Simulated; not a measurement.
# PrAg2, r2SCAN0: a self-consistent calculation at fixed positions

Program: an electronic-structure code (development build), plane waves with its own PAW datasets. The cell is a known structure type with other elements put in, at an estimated volume. It was generated, and needn't be a real material.

## Input

Lengths are in Å, energies in eV and positions fractional. Keys for the starting density, mixing and convergence are left out.

```yaml
crystal:
  lattice:
    - [2.308691, 3.998767, 0.0]
    - [-2.308691, 3.998767, 0.0]
    - [0.0, 0.0, 3.330037]
  atoms:
    - { symbol: Pr, position: [0.0, 0.0, 0.0] }
    - { symbol: Ag, position: [0.3333, 0.3334, 0.5] }
    - { symbol: Ag, position: [0.6666, 0.6667, 0.5] }
kpoints:
  mp_grid: { grid: [3, 3, 3], shift: [0, 0, 0] }
magnetization:
  spin_polarized: false
scf:
  occupations: { method: gaussian, width: 0.016 }
hamiltonian:
  pseudopotentials: { kind: paw }
  xc: r2scan0
basis:
  ecutwfc: 500
```

## Result

The hybrid ran on the mesh above. Its free energy and density were then corrected to a 5×5×5 mesh, by adding the change that an r2SCAN run showed between the two meshes.

- Free energy: -22152.7253 eV per cell, -7384.2418 eV per atom (its zero depends on the PAW datasets)
- Valence electrons: 51
- Spin: not polarised

Electrons near each atom are the smooth valence density's integral over a sphere (radii in Å: Pr 1.40, Ag 1.40). The spheres may overlap, only waves up to 11 Å⁻¹ are summed, and the values aren't ionic charges.

| Atom | Electrons |
|---|---|
| Pr 1 | 10.42 |
| Ag 2 | 18.33 |
| Ag 3 | 18.33 |

Long-wave Fourier components of the smooth valence density, as its integral over the cell times exp(-iG·r), in electrons:

| h k l | d, Å | Re | Im |
|---|---|---|---|
| 0 1 0 | 3.999 | -7.23 | 0.00 |
| 1 0 0 | 3.999 | -7.23 | 0.00 |
| 1 1 0 | 3.999 | -7.23 | 0.00 |
| 0 0 1 | 3.330 | -20.9 | 0.00 |
| 0 1 1 | 2.559 | 15.3 | 0.00 |
| 0 1 -1 | 2.559 | 15.3 | 0.00 |
| 1 0 1 | 2.559 | 15.3 | 0.00 |
| 1 0 -1 | 2.559 | 15.3 | 0.00 |
| 1 1 1 | 2.559 | 15.3 | 0.00 |
| 1 1 -1 | 2.559 | 15.3 | 0.00 |
| 1 -1 0 | 2.309 | 23.3 | 0.01 |
| 1 2 0 | 2.309 | 23.3 | -0.01 |
| 2 1 0 | 2.309 | 23.3 | 0.01 |
| 0 2 0 | 1.999 | -5.98 | 0.01 |

A later search on this cell and these settings reached a state 46 meV per atom lower, so the state above isn't the ground state.
